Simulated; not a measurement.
# SeO6H3, a composed functional: a self-consistent calculation at fixed positions

Program: an electronic-structure code (development build), plane waves with its own PAW datasets. The cell is a crystal's, with a point defect. It was generated, and needn't be a real material.

## Input

Lengths are in Å, energies in eV and positions fractional. Keys for the starting density, mixing and convergence are left out.

```yaml
crystal:
  lattice:
    - [4.34348, 0.013572, 0.015561]
    - [2.127297, 4.412182, 0.025976]
    - [1.209548, 1.840002, 4.681446]
  atoms:
    - { symbol: Se, position: [0.01696, 0.002644, 0.996978] }
    - { symbol: O, position: [0.798951, 0.424018, 0.737954] }
    - { symbol: O, position: [0.556957, 0.864493, 0.317853] }
    - { symbol: O, position: [0.491425, 0.128035, 0.700449] }
    - { symbol: H, position: [0.688049, 0.128442, 0.685258] }
    - { symbol: O, position: [0.266455, 0.60184, 0.237813] }
    - { symbol: O, position: [0.8451, 0.335692, 0.290328] }
    - { symbol: H, position: [0.928931, 0.277848, 0.434635] }
    - { symbol: O, position: [0.19861, 0.68807, 0.690663] }
    - { symbol: H, position: [0.194606, 0.570481, 0.883907] }
kpoints:
  mp_grid: { grid: [5, 5, 4], shift: [0.0, 0.5, 0.0] }
magnetization:
  spin_polarized: false
scf:
  occupations: { method: gaussian, width: 0.156 }
  lower_state_search: "off"
hamiltonian:
  pseudopotentials: { kind: paw }
  xc: { exchange: { rpbe: 0.73, b88: 0.27 }, correlation: lyp }
basis:
  ecutwfc: 420
```

## Result

- Free energy: -8920.1804 eV per cell, -892.0180 eV per atom (its zero depends on the PAW datasets)
- Energy extrapolated to zero smearing: -8920.1233 eV per cell
- Valence electrons: 55
- k-points at the start of the run: 51
- Spin: not polarised

Electrons near each atom are the smooth valence density's integral over a sphere (radii in Å: Se 1.40, O 0.95, H 0.66). The spheres may overlap, only waves up to 11 Å⁻¹ are summed, and the values aren't ionic charges.

| Atom | Electrons |
|---|---|
| Se 1 | 15.18 |
| O 2 | 5.42 |
| O 3 | 5.16 |
| O 4 | 5.74 |
| H 5 | 1.49 |
| O 6 | 5.42 |
| O 7 | 5.78 |
| H 8 | 1.65 |
| O 9 | 5.62 |
| H 10 | 1.22 |

Long-wave Fourier components of the smooth valence density, as its integral over the cell times exp(-iG·r), in electrons:

| h k l | d, Å | Re | Im |
|---|---|---|---|
| 0 0 1 | 4.669 | 5.52 | 1.19 |
| 0 1 0 | 4.094 | 5.85 | 0.06 |
| 1 0 0 | 3.899 | 8.38 | -0.31 |
| 0 1 1 | 3.867 | 14.0 | 1.13 |
| 1 1 0 | 3.590 | 14.0 | -2.20 |
| 1 1 1 | 3.584 | 7.26 | -0.40 |
| 1 0 1 | 3.091 | 12.8 | -2.46 |
| 1 0 -1 | 2.903 | 11.2 | -2.38 |
| 0 1 -1 | 2.634 | 5.70 | -0.71 |
| 0 1 2 | 2.455 | 14.4 | 0.96 |
| 1 1 -1 | 2.432 | 14.0 | -0.13 |
| 1 1 2 | 2.427 | 13.0 | -2.50 |
| 1 2 1 | 2.423 | 0.12 | 0.98 |
| 1 -1 0 | 2.402 | -7.50 | 1.48 |

This state isn't known to be the ground state.
